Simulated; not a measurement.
# Si4Sb8, a composed functional: a self-consistent calculation at fixed positions

Program: an electronic-structure code (development build), plane waves with its own PAW datasets. The cell is a known structure type with other elements put in, at an estimated volume. It was generated, and needn't be a real material.

## Input

Lengths are in Å, energies in eV and positions fractional. Keys for the starting density, mixing and convergence are left out.

```yaml
crystal:
  lattice:
    - [6.329928, 0.0, 0.0]
    - [0.0, 6.329928, 0.0]
    - [0.0, 0.0, 6.329928]
  atoms:
    - { symbol: Si, position: [0.0, 0.0, 0.0] }
    - { symbol: Si, position: [0.5, 0.0, 0.5] }
    - { symbol: Si, position: [0.5, 0.5, 0.0] }
    - { symbol: Si, position: [0.0, 0.5, 0.5] }
    - { symbol: Sb, position: [0.38, 0.38, 0.38] }
    - { symbol: Sb, position: [0.12, 0.62, 0.88] }
    - { symbol: Sb, position: [0.88, 0.12, 0.62] }
    - { symbol: Sb, position: [0.62, 0.88, 0.12] }
    - { symbol: Sb, position: [0.62, 0.62, 0.62] }
    - { symbol: Sb, position: [0.88, 0.38, 0.12] }
    - { symbol: Sb, position: [0.12, 0.88, 0.38] }
    - { symbol: Sb, position: [0.38, 0.12, 0.88] }
kpoints:
  mp_grid: { grid: [3, 3, 3], shift: [0.5, 0.5, 0.5] }
magnetization:
  spin_polarized: false
scf:
  occupations: { method: fermi_dirac }
  lower_state_search: "off"
hamiltonian:
  pseudopotentials: { kind: paw }
  xc:
    exchange: { pbe: { weight: 1.0, kappa: 1.024, mu: 0.1373 } }
    correlation: pbe
basis:
  ecutwfc: 420
```

## Result

- Free energy: -53787.2966 eV per cell, -4482.2747 eV per atom (its zero depends on the PAW datasets)
- Energy extrapolated to zero smearing: -53787.2232 eV per cell
- Valence electrons: 136
- k-points at the start of the run: 4
- Spin: not polarised

Electrons near each atom are the smooth valence density's integral over a sphere (radii in Å: Si 1.40, Sb 1.40). The spheres may overlap, only waves up to 11 Å⁻¹ are summed, and the values aren't ionic charges.

| Atom | Electrons |
|---|---|
| Si 1 | 3.51 |
| Si 2 | 3.51 |
| Si 3 | 3.51 |
| Si 4 | 3.51 |
| Sb 5 | 13.32 |
| Sb 6 | 13.32 |
| Sb 7 | 13.32 |
| Sb 8 | 13.32 |
| Sb 9 | 13.32 |
| Sb 10 | 13.32 |
| Sb 11 | 13.32 |
| Sb 12 | 13.32 |

Long-wave Fourier components of the smooth valence density, as its integral over the cell times exp(-iG·r), in electrons:

| h k l | d, Å | Re | Im |
|---|---|---|---|
| 1 1 1 | 3.655 | -25.1 | 0.00 |
| 1 1 -1 | 3.655 | -25.1 | 0.00 |
| 1 -1 1 | 3.655 | -25.1 | 0.00 |
| 1 -1 -1 | 3.655 | -25.1 | 0.00 |
| 0 0 2 | 3.165 | 9.58 | 0.00 |
| 0 2 0 | 3.165 | 9.58 | 0.00 |
| 2 0 0 | 3.165 | 9.58 | 0.00 |
| 0 2 1 | 2.831 | 46.2 | 0.00 |
| 0 2 -1 | 2.831 | -46.2 | 0.00 |
| 1 0 2 | 2.831 | 46.2 | 0.00 |
| 1 0 -2 | 2.831 | -46.2 | 0.00 |
| 2 1 0 | 2.831 | 46.2 | 0.00 |
| 2 -1 0 | 2.831 | -46.2 | 0.00 |
| 1 1 2 | 2.584 | -30.9 | 0.00 |

This state isn't known to be the ground state.
